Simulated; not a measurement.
# Sr4Cr2N6, PBE: a self-consistent calculation at fixed positions

Program: an electronic-structure code (development build), plane waves with its own PAW datasets. The cell matches entry 7012865 of the Crystallography Open Database, at 0.986 times its volume per atom.

## Input

Lengths are in Å, energies in eV and positions fractional. Keys for the starting density, mixing and convergence are left out.

```yaml
crystal:
  lattice:
    - [5.690999, 0.0, 0.0]
    - [2.556825, 5.345129, 0.0]
    - [2.480232, 0.996012, 6.064348]
  atoms:
    - { symbol: Sr, position: [0.34312, 0.05436, 0.80488] }
    - { symbol: Sr, position: [0.65688, 0.94564, 0.19512] }
    - { symbol: Sr, position: [0.08398, 0.68416, 0.67076] }
    - { symbol: Sr, position: [0.91602, 0.31584, 0.32924] }
    - { symbol: Cr, position: [0.35986, 0.55818, 0.18368] }
    - { symbol: Cr, position: [0.64014, 0.44182, 0.81632] }
    - { symbol: "N", position: [0.129, 0.8568, 0.2391] }
    - { symbol: "N", position: [0.871, 0.1432, 0.7609] }
    - { symbol: "N", position: [0.309, 0.4133, 0.9924] }
    - { symbol: "N", position: [0.691, 0.5867, 0.0076] }
    - { symbol: "N", position: [0.3997, 0.3369, 0.4122] }
    - { symbol: "N", position: [0.6003, 0.6631, 0.5878] }
kpoints:
  mp_grid: { grid: [4, 4, 3], shift: [0.0, 0.5, 0.0] }
magnetization:
  spin_polarized: false
scf:
  occupations: { method: fermi_dirac }
  lower_state_search: "off"
hamiltonian:
  pseudopotentials: { kind: paw }
  xc: pbe
basis:
  ecutwfc: 420
```

## Result

- Free energy: -23247.5589 eV per cell, -1937.2966 eV per atom (its zero depends on the PAW datasets)
- Energy extrapolated to zero smearing: -23247.5529 eV per cell
- Valence electrons: 98
- k-points at the start of the run: 24
- Spin: not polarised

Electrons near each atom are the smooth valence density's integral over a sphere (radii in Å: Sr 1.40, Cr 1.40, N 1.02). The spheres may overlap, only waves up to 11 Å⁻¹ are summed, and the values aren't ionic charges.

| Atom | Electrons |
|---|---|
| Sr 1 | 8.12 |
| Sr 2 | 8.12 |
| Sr 3 | 8.15 |
| Sr 4 | 8.15 |
| Cr 5 | 15.46 |
| Cr 6 | 15.46 |
| N 7 | 4.88 |
| N 8 | 4.88 |
| N 9 | 4.92 |
| N 10 | 4.92 |
| N 11 | 4.92 |
| N 12 | 4.92 |

Long-wave Fourier components of the smooth valence density, as its integral over the cell times exp(-iG·r), in electrons:

| h k l | d, Å | Re | Im |
|---|---|---|---|
| 0 0 1 | 6.064 | 9.82 | 0.00 |
| 0 1 0 | 5.274 | -21.3 | 0.00 |
| 1 0 0 | 4.920 | -14.7 | 0.00 |
| 1 1 1 | 4.599 | 14.4 | 0.00 |
| 1 0 1 | 4.501 | -18.8 | 0.00 |
| 1 1 0 | 4.500 | 17.1 | 0.00 |
| 0 1 1 | 4.344 | -0.91 | 0.00 |
| 0 1 -1 | 3.694 | -8.99 | 0.00 |
| 1 1 2 | 3.169 | -2.64 | 0.00 |
| 1 -1 0 | 3.084 | 7.22 | 0.00 |
| 1 1 -1 | 3.074 | -6.36 | 0.00 |
| 0 0 2 | 3.032 | -21.7 | 0.00 |
| 1 0 2 | 2.991 | -8.30 | 0.00 |
| 1 2 1 | 2.922 | 0.38 | 0.00 |

This state isn't known to be the ground state.
